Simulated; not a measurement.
# BYbNi3, r2SCAN +U: a self-consistent calculation at fixed positions

Program: an electronic-structure code (development build), plane waves with its own PAW datasets. The cell is a known structure type with other elements put in, at an estimated volume. It was generated, and needn't be a real material.

## Input

Lengths are in Å, energies in eV and positions fractional. Keys for the starting density, mixing and convergence are left out.

```yaml
crystal:
  lattice:
    - [4.02519618, 0.0, 0.0]
    - [0.0, 4.02519618, 0.0]
    - [0.0, 0.0, 4.02519618]
  atoms:
    - { symbol: B, position: [0.5, 0.5, 0.5] }
    - { symbol: Yb, position: [0.0, 0.0, 0.0], spin: 1.0 }
    - { symbol: Ni, position: [0.0, 0.5, 0.5], spin: -2.0 }
    - { symbol: Ni, position: [0.5, 0.0, 0.5], spin: 2.0 }
    - { symbol: Ni, position: [0.5, 0.5, 0.0], spin: -2.0 }
kpoints:
  mp_grid: { grid: [5, 5, 5], shift: [0.5, 0.5, 0.5] }
magnetization:
  spin_polarized: true
scf:
  occupations: { method: gaussian, width: 0.0879 }
hamiltonian:
  pseudopotentials: { kind: paw }
  xc: r2scan
  hubbard:
    projectors: all-electron-ortho-atomic
    sites:
      - { species: Ni, l: d, u: 2.06, j: 0.48 }
      - { species: Yb, l: f, u: 7.53, j: 0.89 }
basis:
  ecutwfc: 500
```

## Result

- Free energy: -31496.6055 eV per cell, -6299.3211 eV per atom (its zero depends on the PAW datasets)
- Energy extrapolated to zero smearing: -31496.6012 eV per cell
- Valence electrons: 81
- k-points at the start of the run: 63 (the crystal's symmetry wasn't imposed)
- Spin: collinear
- Total spin moment of the cell: about 0.7 μB

Electrons near each atom are the smooth valence density's integral over a sphere (radii in Å: B 1.15, Yb 1.40, Ni 1.38). The spheres may overlap, only waves up to 11 Å⁻¹ are summed, and the values aren't ionic charges. The spin moments are the program's own, from other spheres that don't overlap.

| Atom | Electrons | Spin moment, μB |
|---|---|---|
| B 1 | 3.07 | -0.01 |
| Yb 2 | 21.83 | 1.02 |
| Ni 3 | 17.84 | -0.40 |
| Ni 4 | 17.85 | 0.40 |
| Ni 5 | 17.84 | -0.40 |

Long-wave Fourier components of the smooth valence density, as its integral over the cell times exp(-iG·r), in electrons:

| h k l | d, Å | Re | Im |
|---|---|---|---|
| 0 0 1 | 4.025 | 1.53 | 0.00 |
| 0 1 0 | 4.025 | 1.57 | 0.00 |
| 1 0 0 | 4.025 | 1.53 | 0.00 |
| 0 1 1 | 2.846 | 3.61 | 0.00 |
| 0 1 -1 | 2.846 | 3.61 | 0.00 |
| 1 0 1 | 2.846 | 3.61 | 0.00 |
| 1 0 -1 | 2.846 | 3.61 | 0.00 |
| 1 1 0 | 2.846 | 3.61 | 0.00 |
| 1 -1 0 | 2.846 | 3.61 | 0.00 |
| 1 1 1 | 2.324 | 47.9 | 0.00 |
| 1 1 -1 | 2.324 | 47.9 | 0.00 |
| 1 -1 1 | 2.324 | 48.0 | 0.00 |
| 1 -1 -1 | 2.324 | 47.9 | 0.00 |
| 0 0 2 | 2.013 | 43.9 | 0.00 |

A later search on this cell and these settings reached a lower state, so the state above isn't the ground state.
